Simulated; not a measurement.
# Co2TaAl, PBE: a self-consistent calculation at fixed positions

Program: an electronic-structure code (development build), plane waves with its own PAW datasets. The cell is a known structure type with other elements put in, then strained and with its atoms displaced. It was generated, and needn't be a real material.

## Input

Lengths are in Å, energies in eV and positions fractional. Keys for the starting density, mixing and convergence are left out.

```yaml
crystal:
  lattice:
    - [-0.002936, 2.919906, 3.024495]
    - [2.952332, 0.036416, 2.985143]
    - [2.923938, 2.852161, 0.064809]
  atoms:
    - { symbol: Co, position: [0.226041, 0.215007, 0.245449] }
    - { symbol: Co, position: [0.739378, 0.71371, 0.780847] }
    - { symbol: Ta, position: [0.507045, 0.500759, 0.483126] }
    - { symbol: Al, position: [0.067217, 0.95232, 0.960496] }
kpoints:
  mp_grid: { grid: [5, 5, 5], shift: [0.5, 0.5, 0.5] }
magnetization:
  spin_polarized: false
scf:
  occupations: { method: fermi_dirac }
  lower_state_search: "off"
hamiltonian:
  pseudopotentials: { kind: paw }
  xc: pbe
basis:
  ecutwfc: 420
```

## Result

- Free energy: -20723.1870 eV per cell, -5180.7967 eV per atom (its zero depends on the PAW datasets)
- Energy extrapolated to zero smearing: -20723.1219 eV per cell
- Valence electrons: 50
- k-points at the start of the run: 63
- Spin: not polarised

Electrons near each atom are the smooth valence density's integral over a sphere (radii in Å: Co 1.39, Ta 1.40, Al 1.40). The spheres may overlap, only waves up to 11 Å⁻¹ are summed, and the values aren't ionic charges.

| Atom | Electrons |
|---|---|
| Co 1 | 17.30 |
| Co 2 | 17.29 |
| Ta 3 | 11.60 |
| Al 4 | 2.73 |

Long-wave Fourier components of the smooth valence density, as the integral over the cell of the density times exp(-iG·r), in electrons:

| h k l | d, Å | Re | Im |
|---|---|---|---|
| 1 0 0 | 3.421 | -5.65 | 0.08 |
| 1 1 1 | 3.415 | -10.6 | -1.31 |
| 0 1 0 | 3.359 | -6.74 | 0.28 |
| 0 0 1 | 3.316 | -3.56 | -0.82 |
| 1 1 0 | 2.971 | -16.8 | -8.69 |
| 0 1 1 | 2.939 | -17.9 | -2.57 |
| 1 0 1 | 2.866 | -17.8 | -0.34 |
| 2 1 1 | 2.101 | 22.0 | 6.95 |
| 1 2 1 | 2.099 | 21.2 | 9.15 |
| 1 0 -1 | 2.080 | 22.8 | 3.26 |
| 1 -1 0 | 2.063 | 23.0 | -2.33 |
| 1 1 2 | 2.041 | 21.9 | 3.65 |
| 0 1 -1 | 2.027 | 21.6 | 5.41 |
| 2 2 1 | 1.804 | -0.24 | 1.75 |

This state isn't known to be the ground state. Spin polarisation was switched off, and a magnetic state may lie much lower.
